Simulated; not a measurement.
# Fe4Ce2, r2SCAN: a self-consistent calculation at fixed positions

Program: an electronic-structure code (development build), plane waves with its own PAW datasets. The cell matches entry 1540986 of the Crystallography Open Database, at 1.045 times its volume per atom.

## Input

Lengths are in Å, energies in eV and positions fractional. Keys for the starting density, mixing and convergence are left out.

```yaml
crystal:
  lattice:
    - [0.0, 3.71400363, 3.71400363]
    - [3.71400363, 0.0, 3.71400363]
    - [3.71400363, 3.71400363, 0.0]
  atoms:
    - { symbol: Fe, position: [0.625, 0.625, 0.625] }
    - { symbol: Fe, position: [0.125, 0.625, 0.625] }
    - { symbol: Fe, position: [0.625, 0.625, 0.125] }
    - { symbol: Fe, position: [0.625, 0.125, 0.625] }
    - { symbol: Ce, position: [0.0, 0.0, 0.0] }
    - { symbol: Ce, position: [0.25, 0.25, 0.25] }
kpoints:
  mp_grid: { grid: [4, 4, 4], shift: [0.0, 0.0, 0.0] }
magnetization:
  spin_polarized: true
scf:
  occupations: { method: fermi_dirac, width: 0.0144 }
hamiltonian:
  pseudopotentials: { kind: paw }
  xc: r2scan
basis:
  ecutwfc: 500
```

## Result

- Free energy: -31122.5926 eV per cell, -5187.0988 eV per atom (its zero depends on the PAW datasets)
- Energy extrapolated to zero smearing: -31122.5895 eV per cell
- Valence electrons: 88
- k-points at the start of the run: 36 (the crystal's symmetry wasn't imposed)
- Spin: collinear
- Total spin moment of the cell: about 5.8 μB

Electrons near each atom are the smooth valence density's integral over a sphere (radii in Å: Fe 1.40, Ce 1.40). The spheres may overlap, only waves up to 11 Å⁻¹ are summed, and the values aren't ionic charges. The spin moments are the program's own, from other spheres that don't overlap.

| Atom | Electrons | Spin moment, μB |
|---|---|---|
| Fe 1 | 15.62 | 2.59 |
| Fe 2 | 15.62 | 2.59 |
| Fe 3 | 15.62 | 2.59 |
| Fe 4 | 15.62 | 2.59 |
| Ce 5 | 9.55 | -1.32 |
| Ce 6 | 9.55 | -1.32 |

Long-wave Fourier components of the smooth valence density, as its integral over the cell times exp(-iG·r), in electrons:

| h k l | d, Å | Re | Im |
|---|---|---|---|
| 0 0 1 | 4.289 | -11.7 | 11.7 |
| 0 1 0 | 4.289 | -11.7 | 11.7 |
| 1 0 0 | 4.289 | -11.7 | 11.7 |
| 1 1 1 | 4.289 | -11.7 | -11.7 |
| 0 1 -1 | 2.626 | 6.97 | 0.00 |
| 1 0 -1 | 2.626 | 6.97 | 0.00 |
| 1 1 2 | 2.626 | 6.97 | 0.00 |
| 1 2 1 | 2.626 | 6.97 | 0.00 |
| 1 -1 0 | 2.626 | 6.97 | 0.00 |
| 2 1 1 | 2.626 | 6.97 | 0.00 |
| 0 1 2 | 2.240 | 15.4 | 15.4 |
| 0 2 1 | 2.240 | 15.4 | 15.4 |
| 1 0 2 | 2.240 | 15.4 | 15.4 |
| 1 1 -1 | 2.240 | 15.4 | -15.4 |

This state isn't known to be the ground state. An open f shell has many self-consistent states, and a run often ends in a higher one.
